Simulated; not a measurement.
# TlNiF4, a composed functional: a self-consistent calculation at fixed positions

Program: an electronic-structure code (development build), plane waves with its own PAW datasets. The cell is a known structure type with other elements put in, at an estimated volume. It was generated, and needn't be a real material.

## Input

Lengths are in Å, energies in eV and positions fractional. Keys for the starting density, mixing and convergence are left out.

```yaml
crystal:
  lattice:
    - [3.59030866, 0.0, 0.0]
    - [0.0, 3.59030866, 0.0]
    - [0.0, 0.0, 6.31019478]
  atoms:
    - { symbol: Tl, position: [0.5, 0.5, 0.5] }
    - { symbol: Ni, position: [0.0, 0.0, 0.0] }
    - { symbol: F, position: [0.5, 0.0, 0.0] }
    - { symbol: F, position: [0.0, 0.5, 0.0] }
    - { symbol: F, position: [0.0, 0.0, 0.2737] }
    - { symbol: F, position: [0.0, 0.0, 0.7263] }
kpoints:
  mp_grid: { grid: [3, 3, 2], shift: [0, 0, 0] }
magnetization:
  spin_polarized: false
scf:
  occupations: { method: fermi_dirac }
hamiltonian:
  pseudopotentials: { kind: paw }
  xc:
    exchange: pbe
    correlation: pbe
    exx: { coeff: 0.373, omega: 0.135 }
basis:
  ecutwfc: 420
```

## Result

The hybrid ran on the mesh above. Its free energy and density were then corrected to a 5×5×3 mesh, by adding the change that a PBE run showed between the two meshes.

- Free energy: -20517.5160 eV per cell, -3419.5860 eV per atom (its zero depends on the PAW datasets)
- Valence electrons: 59
- k-points at the start of the run: 6
- Spin: not polarised

Electrons near each atom are the smooth valence density's integral over a sphere (radii in Å: Tl 1.40, Ni 1.38, F 0.96). The spheres may overlap, only waves up to 11 Å⁻¹ are summed, and the values aren't ionic charges.

| Atom | Electrons |
|---|---|
| Tl 1 | 11.08 |
| Ni 2 | 19.99 |
| F 3 | 6.84 |
| F 4 | 6.84 |
| F 5 | 6.80 |
| F 6 | 6.80 |

Long-wave Fourier components of the smooth valence density, as its integral over the cell times exp(-iG·r), in electrons:

| h k l | d, Å | Re | Im |
|---|---|---|---|
| 0 0 1 | 6.310 | 17.0 | 0.00 |
| 0 1 0 | 3.590 | 18.1 | 0.00 |
| 1 0 0 | 3.590 | 18.1 | 0.00 |
| 0 0 2 | 3.155 | 21.3 | 0.00 |
| 0 1 1 | 3.121 | 19.0 | 0.00 |
| 0 1 -1 | 3.121 | 19.0 | 0.00 |
| 1 0 1 | 3.121 | 19.0 | 0.00 |
| 1 0 -1 | 3.121 | 19.0 | 0.00 |
| 1 1 0 | 2.539 | 17.9 | 0.00 |
| 1 -1 0 | 2.539 | 17.9 | 0.00 |
| 0 1 2 | 2.370 | -2.54 | 0.00 |
| 0 1 -2 | 2.370 | -2.54 | 0.00 |
| 1 0 2 | 2.370 | -2.54 | 0.00 |
| 1 0 -2 | 2.370 | -2.54 | 0.00 |

This state isn't known to be the ground state.
